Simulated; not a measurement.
# LuBa2P2O10, PBE: a self-consistent calculation at fixed positions

Program: an electronic-structure code (development build), plane waves with its own PAW datasets. The cell is a slab in vacuum. It was generated, and needn't be a real material.

## Input

Lengths are in Å, energies in eV and positions fractional. Keys for the starting density, mixing and convergence are left out.

```yaml
crystal:
  lattice:
    - [5.430557, 0.0, 0.0]
    - [-0.059279, -6.93926, 0.0]
    - [0.0, 0.0, 18.632457]
  atoms:
    - { symbol: Lu, position: [0.455326, 0.491533, 0.010789] }
    - { symbol: Ba, position: [0.990849, 0.872493, 0.121537] }
    - { symbol: Ba, position: [0.512798, 0.362471, 0.228367] }
    - { symbol: P, position: [0.970501, 0.366414, 0.112255] }
    - { symbol: P, position: [0.515174, 0.857409, 0.247153] }
    - { symbol: O, position: [0.000586, 0.443745, 0.321218] }
    - { symbol: O, position: [0.47353, 0.77731, 0.034946] }
    - { symbol: O, position: [0.235014, 0.483382, 0.108671] }
    - { symbol: O, position: [0.717456, 0.710734, 0.248592] }
    - { symbol: O, position: [0.270472, 0.727937, 0.251584] }
    - { symbol: O, position: [0.739614, 0.486774, 0.107798] }
    - { symbol: O, position: [0.003192, 0.233865, 0.17865] }
    - { symbol: O, position: [0.513544, 0.97414, 0.1768] }
    - { symbol: O, position: [0.981344, 0.215432, 0.048576] }
    - { symbol: O, position: [0.502123, 0.00926, 0.302476] }
kpoints:
  mp_grid: { grid: [4, 3, 1], shift: [0.5, 0.5, 0.0] }
magnetization:
  spin_polarized: false
scf:
  occupations: { method: fermi_dirac }
  lower_state_search: "off"
hamiltonian:
  pseudopotentials: { kind: paw }
  xc: pbe
basis:
  ecutwfc: 420
```

## Result

- Free energy: -33820.6586 eV per cell, -2254.7106 eV per atom (its zero depends on the PAW datasets)
- Energy extrapolated to zero smearing: -33820.3820 eV per cell
- Valence electrons: 115
- k-points at the start of the run: 6
- Spin: not polarised

Electrons near each atom are the smooth valence density's integral over a sphere (radii in Å: Lu 1.40, Ba 1.40, P 1.39, O 0.95). The spheres may overlap, only waves up to 11 Å⁻¹ are summed, and the values aren't ionic charges.

| Atom | Electrons |
|---|---|
| Lu 1 | 22.98 |
| Ba 2 | 7.30 |
| Ba 3 | 7.33 |
| P 4 | 9.20 |
| P 5 | 10.06 |
| O 6 | 5.13 |
| O 7 | 5.51 |
| O 8 | 5.81 |
| O 9 | 5.84 |
| O 10 | 5.68 |
| O 11 | 5.91 |
| O 12 | 5.83 |
| O 13 | 5.82 |
| O 14 | 5.79 |
| O 15 | 5.83 |

Long-wave Fourier components of the smooth valence density, as its integral over the cell times exp(-iG·r), in electrons:

| h k l | d, Å | Re | Im |
|---|---|---|---|
| 0 0 1 | 18.633 | 57.9 | -70.4 |
| 0 0 2 | 9.316 | -2.80 | -37.2 |
| 0 1 0 | 6.939 | -26.8 | 1.98 |
| 0 1 1 | 6.503 | -21.4 | 2.87 |
| 0 1 -1 | 6.503 | -27.1 | -6.42 |
| 0 0 3 | 6.211 | 14.0 | -3.20 |
| 0 1 2 | 5.565 | -25.3 | 0.98 |
| 0 1 -2 | 5.565 | -19.5 | -11.3 |
| 1 0 0 | 5.430 | -22.4 | -4.02 |
| 1 0 1 | 5.213 | -13.6 | 0.96 |
| 1 0 -1 | 5.213 | -16.2 | -11.2 |
| 1 0 2 | 4.691 | -7.47 | -11.2 |
| 1 0 -2 | 4.691 | -8.72 | -2.42 |
| 0 0 4 | 4.658 | 23.2 | -17.5 |

This state isn't known to be the ground state.
